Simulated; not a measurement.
# DyNi2Si2, a composed functional: a self-consistent calculation at fixed positions

Program: an electronic-structure code (development build), plane waves with its own PAW datasets. The cell is a known structure type with other elements put in, at an estimated volume. It was generated, and needn't be a real material.

## Input

Lengths are in Å, energies in eV and positions fractional. Keys for the starting density, mixing and convergence are left out.

```yaml
crystal:
  lattice:
    - [0.0, 3.915693, 0.0]
    - [3.915693, 0.0, 0.0]
    - [1.957847, 1.957847, -4.727169]
  atoms:
    - { symbol: Dy, position: [0.0, 0.0, 0.0] }
    - { symbol: Ni, position: [0.75, 0.25, 0.5] }
    - { symbol: Ni, position: [0.25, 0.75, 0.5] }
    - { symbol: Si, position: [0.372, 0.372, 0.256] }
    - { symbol: Si, position: [0.628, 0.628, 0.744] }
kpoints:
  mp_grid: { grid: [5, 5, 4], shift: [0.0, 0.0, 0.5] }
magnetization:
  spin_polarized: false
scf:
  occupations: { method: fermi_dirac, width: 0.0566 }
hamiltonian:
  pseudopotentials: { kind: paw }
  xc: { exchange: r2scan, correlation: pbesol }
basis:
  ecutwfc: 500
```

## Result

- Free energy: -23610.6994 eV per cell, -4722.1399 eV per atom (its zero depends on the PAW datasets)
- Energy extrapolated to zero smearing: -23610.6323 eV per cell
- Valence electrons: 64
- k-points at the start of the run: 50 (the crystal's symmetry wasn't imposed)
- Spin: not polarised

Electrons near each atom are the smooth valence density's integral over a sphere (radii in Å: Dy 1.40, Ni 1.38, Si 1.40). The spheres may overlap, only waves up to 11 Å⁻¹ are summed, and the values aren't ionic charges.

| Atom | Electrons |
|---|---|
| Dy 1 | 17.89 |
| Ni 2 | 18.18 |
| Ni 3 | 18.18 |
| Si 4 | 3.89 |
| Si 5 | 3.89 |

Long-wave Fourier components of the smooth valence density, as its integral over the cell times exp(-iG·r), in electrons:

| h k l | d, Å | Re | Im |
|---|---|---|---|
| 0 0 1 | 4.727 | -16.0 | 0.00 |
| 0 1 1 | 3.618 | 11.8 | 0.00 |
| 1 0 1 | 3.618 | 11.8 | 0.00 |
| 0 1 0 | 3.618 | 11.8 | 0.00 |
| 1 0 0 | 3.618 | 11.8 | 0.00 |
| 1 -1 0 | 2.769 | -12.7 | 0.00 |
| 1 1 1 | 2.769 | -12.7 | 0.00 |
| 0 1 2 | 2.455 | 11.4 | 0.00 |
| 1 0 2 | 2.455 | 11.4 | 0.00 |
| 0 1 -1 | 2.455 | 11.4 | 0.00 |
| 1 0 -1 | 2.455 | 11.4 | 0.00 |
| 1 1 2 | 2.389 | 34.3 | 0.00 |
| 1 -1 1 | 2.389 | 34.3 | 0.00 |
| 1 -1 -1 | 2.389 | 34.3 | 0.00 |

This state isn't known to be the ground state.
